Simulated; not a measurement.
# CoO3Ca, PBE +U: a self-consistent calculation at fixed positions

Program: an electronic-structure code (development build), plane waves with its own PAW datasets. The cell is a known structure type with other elements put in, at an estimated volume. It was generated, and needn't be a real material.

## Input

Lengths are in Å, energies in eV and positions fractional. Keys for the starting density, mixing and convergence are left out.

```yaml
crystal:
  lattice:
    - [3.78006871, 0.0, 0.0]
    - [0.0, 3.78006871, 0.0]
    - [0.0, 0.0, 3.78006871]
  atoms:
    - { symbol: Co, position: [0.0, 0.0, 0.0], spin: 5.0 }
    - { symbol: O, position: [0.5, 0.0, 0.0] }
    - { symbol: O, position: [0.0, 0.5, 0.0] }
    - { symbol: O, position: [0.0, 0.0, 0.5] }
    - { symbol: Ca, position: [0.5, 0.5, 0.5] }
kpoints:
  mp_grid: { grid: [5, 5, 5], shift: [0.5, 0.5, 0.5] }
magnetization:
  spin_polarized: true
scf:
  occupations: { method: fermi_dirac }
hamiltonian:
  pseudopotentials: { kind: paw }
  xc: pbe
  hubbard:
    projectors: all-electron-ortho-atomic
    sites: [{ species: Co, l: d, u_eff: 6.89 }]
basis:
  ecutwfc: 420
```

## Result

- Free energy: -8642.2682 eV per cell, -1728.4536 eV per atom (its zero depends on the PAW datasets)
- Energy extrapolated to zero smearing: -8642.2154 eV per cell
- Valence electrons: 45
- k-points at the start of the run: 63 (the crystal's symmetry wasn't imposed)
- Spin: collinear
- Total spin moment of the cell: about 1.1 μB

Electrons near each atom are the smooth valence density's integral over a sphere (radii in Å: Co 1.39, O 0.95, Ca 1.40). The spheres may overlap, only waves up to 11 Å⁻¹ are summed, and the values aren't ionic charges. The spin moments are the program's own, from other spheres that don't overlap.

| Atom | Electrons | Spin moment, μB |
|---|---|---|
| Co 1 | 17.90 | 1.99 |
| O 2 | 5.64 | -0.33 |
| O 3 | 5.64 | -0.33 |
| O 4 | 5.64 | -0.33 |
| Ca 5 | 8.38 | 0.01 |

Eigenvalues of the Hubbard occupation matrices (spin up; spin down):

- Co 1 3d: 0.82 0.82 0.99 0.99 1.00; 0.08 0.20 0.20 1.00 1.00

Long-wave Fourier components of the smooth valence density, as the integral over the cell of the density times exp(-iG·r), in electrons:

| h k l | d, Å | Re | Im |
|---|---|---|---|
| 0 0 1 | 3.780 | 12.0 | 0.00 |
| 0 1 0 | 3.780 | 12.0 | 0.00 |
| 1 0 0 | 3.780 | 12.0 | 0.00 |
| 0 1 1 | 2.673 | 12.6 | 0.00 |
| 0 1 -1 | 2.673 | 12.5 | 0.00 |
| 1 0 1 | 2.673 | 12.5 | 0.00 |
| 1 0 -1 | 2.673 | 12.6 | 0.00 |
| 1 1 0 | 2.673 | 12.5 | 0.00 |
| 1 -1 0 | 2.673 | 12.6 | 0.00 |
| 1 1 1 | 2.182 | -3.92 | 0.00 |
| 1 1 -1 | 2.182 | -3.92 | 0.00 |
| 1 -1 1 | 2.182 | -3.92 | 0.00 |
| 1 -1 -1 | 2.182 | -3.85 | 0.00 |
| 0 0 2 | 1.890 | 20.6 | 0.00 |

This state isn't known to be the ground state.
